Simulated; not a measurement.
# OsPt3F16, r2SCAN: a self-consistent calculation at fixed positions

Program: an electronic-structure code (development build), plane waves with its own PAW datasets. The cell is a crystal's, with a point defect. It was generated, and needn't be a real material.

## Input

Lengths are in Å, energies in eV and positions fractional. Keys for the starting density, mixing and convergence are left out.

```yaml
crystal:
  lattice:
    - [4.876737, 5.126837, 5.949405]
    - [-0.077688, -4.660943, 2.661298]
    - [4.858963, -0.068929, -2.903764]
  atoms:
    - { symbol: Os, position: [0.023152, 0.01754, 0.023681] }
    - { symbol: Pt, position: [0.500925, 0.501008, 0.500671] }
    - { symbol: Pt, position: [0.378278, 0.882948, 0.130099] }
    - { symbol: Pt, position: [0.88517, 0.400671, 0.604953] }
    - { symbol: F, position: [0.135462, 0.856152, 0.146133] }
    - { symbol: F, position: [0.642721, 0.365708, 0.681683] }
    - { symbol: F, position: [0.342883, 0.629502, 0.350741] }
    - { symbol: F, position: [0.838058, 0.160222, 0.836506] }
    - { symbol: F, position: [0.350695, 0.568893, 0.824955] }
    - { symbol: F, position: [0.86002, 0.103814, 0.330724] }
    - { symbol: F, position: [0.372154, 0.143223, 0.476384] }
    - { symbol: F, position: [0.880977, 0.682554, 0.946254] }
    - { symbol: F, position: [0.394981, 0.114301, 0.934115] }
    - { symbol: F, position: [0.88494, 0.594112, 0.43006] }
    - { symbol: F, position: [0.090754, 0.334527, 0.545634] }
    - { symbol: F, position: [0.579579, 0.859371, 0.094624] }
    - { symbol: F, position: [0.097429, 0.328885, 0.090372] }
    - { symbol: F, position: [0.600105, 0.782317, 0.538001] }
    - { symbol: F, position: [0.096578, 0.851672, 0.703089] }
    - { symbol: F, position: [0.612373, 0.409625, 0.209745] }
kpoints:
  mp_grid: { grid: [2, 4, 4], shift: [0.0, 0.5, 0.0] }
magnetization:
  spin_polarized: false
scf:
  occupations: { method: cold, width: 0.0302 }
  lower_state_search: "off"
hamiltonian:
  pseudopotentials: { kind: paw }
  xc: r2scan
total_charge: -1
basis:
  ecutwfc: 500
```

## Result

- Free energy: -61934.6056 eV per cell, -3096.7303 eV per atom (its zero depends on the PAW datasets)
- Energy extrapolated to zero smearing: -61934.6062 eV per cell
- Valence electrons: 183
- k-points at the start of the run: 16
- Spin: not polarised

Electrons near each atom are the smooth valence density's integral over a sphere (radii in Å: Os 1.40, Pt 1.40, F 0.96). The spheres may overlap, only waves up to 11 Å⁻¹ are summed, and the values aren't ionic charges.

| Atom | Electrons |
|---|---|
| Os 1 | 16.10 |
| Pt 2 | 18.23 |
| Pt 3 | 17.32 |
| Pt 4 | 18.17 |
| F 5 | 6.86 |
| F 6 | 6.65 |
| F 7 | 6.72 |
| F 8 | 6.71 |
| F 9 | 6.68 |
| F 10 | 6.75 |
| F 11 | 6.71 |
| F 12 | 6.73 |
| F 13 | 6.76 |
| F 14 | 7.09 |
| F 15 | 6.68 |
| F 16 | 6.73 |
| F 17 | 6.93 |
| F 18 | 7.08 |
| F 19 | 6.73 |
| F 20 | 6.75 |

Long-wave Fourier components of the smooth valence density, as its integral over the cell times exp(-iG·r), in electrons:

| h k l | d, Å | Re | Im |
|---|---|---|---|
| 1 0 0 | 9.084 | -1.13 | -2.12 |
| 0 0 1 | 5.456 | -5.34 | -5.03 |
| 0 1 0 | 5.133 | -6.61 | 0.15 |
| 1 0 1 | 4.843 | -1.32 | -4.53 |
| 1 -1 0 | 4.778 | -2.39 | -2.68 |
| 2 0 0 | 4.542 | 32.8 | 25.0 |
| 1 0 -1 | 4.528 | 23.6 | -29.0 |
| 0 1 -1 | 4.292 | 32.3 | 28.6 |
| 1 1 0 | 4.213 | 22.9 | -32.1 |
| 1 -1 1 | 4.186 | 3.56 | -2.60 |
| 2 -1 0 | 3.679 | -2.57 | -2.21 |
| 1 1 -1 | 3.633 | 7.13 | 2.78 |
| 2 0 1 | 3.629 | -4.96 | -6.85 |
| 2 -1 1 | 3.448 | 52.6 | -3.64 |

This state isn't known to be the ground state.
